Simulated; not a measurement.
# Pt2Ge2Y, r2SCAN: a self-consistent calculation at fixed positions

Program: an electronic-structure code (development build), plane waves with its own PAW datasets. The cell is a known structure type with other elements put in, at an estimated volume. It was generated, and needn't be a real material.

## Input

Lengths are in Å, energies in eV and positions fractional. Keys for the starting density, mixing and convergence are left out.

```yaml
crystal:
  lattice:
    - [0.0, 4.044053, 0.0]
    - [4.044053, 0.0, 0.0]
    - [2.022027, 2.022027, -5.35693]
  atoms:
    - { symbol: Pt, position: [0.75, 0.25, 0.5] }
    - { symbol: Pt, position: [0.25, 0.75, 0.5] }
    - { symbol: Ge, position: [0.375, 0.375, 0.25] }
    - { symbol: Ge, position: [0.625, 0.625, 0.75] }
    - { symbol: "Y", position: [0.0, 0.0, 0.0] }
kpoints:
  mp_grid: { grid: [5, 5, 4], shift: [0.0, 0.0, 0.5] }
magnetization:
  spin_polarized: false
scf:
  occupations: { method: fermi_dirac, width: 0.0304 }
  lower_state_search: "off"
hamiltonian:
  pseudopotentials: { kind: paw }
  xc: r2scan
basis:
  ecutwfc: 500
```

## Result

- Free energy: -37542.7980 eV per cell, -7508.5596 eV per atom (its zero depends on the PAW datasets)
- Energy extrapolated to zero smearing: -37542.7918 eV per cell
- Valence electrons: 75
- k-points at the start of the run: 30
- Spin: not polarised

Electrons near each atom are the smooth valence density's integral over a sphere (radii in Å: Pt 1.40, Ge 1.40, Y 1.40). The spheres may overlap, only waves up to 11 Å⁻¹ are summed, and the values aren't ionic charges.

| Atom | Electrons |
|---|---|
| Pt 1 | 17.35 |
| Pt 2 | 17.35 |
| Ge 3 | 13.55 |
| Ge 4 | 13.55 |
| Y 5 | 8.86 |

Long-wave Fourier components of the smooth valence density, as the integral over the cell of the density times exp(-iG·r), in electrons:

| h k l | d, Å | Re | Im |
|---|---|---|---|
| 0 0 1 | 5.357 | -22.1 | 0.00 |
| 0 1 0 | 3.784 | -8.82 | 0.00 |
| 0 1 1 | 3.784 | -8.82 | 0.00 |
| 1 0 0 | 3.784 | -8.82 | 0.00 |
| 1 0 1 | 3.784 | -8.82 | 0.00 |
| 1 1 1 | 2.860 | 2.82 | 0.00 |
| 1 -1 0 | 2.860 | 2.82 | 0.00 |
| 0 0 2 | 2.679 | 5.73 | 0.00 |
| 0 1 2 | 2.677 | 17.2 | 0.00 |
| 0 1 -1 | 2.677 | 17.2 | 0.00 |
| 1 0 2 | 2.677 | 17.2 | 0.00 |
| 1 0 -1 | 2.677 | 17.2 | 0.00 |
| 1 1 0 | 2.523 | 22.2 | 0.00 |
| 1 1 2 | 2.523 | 22.2 | 0.00 |

This state isn't known to be the ground state.
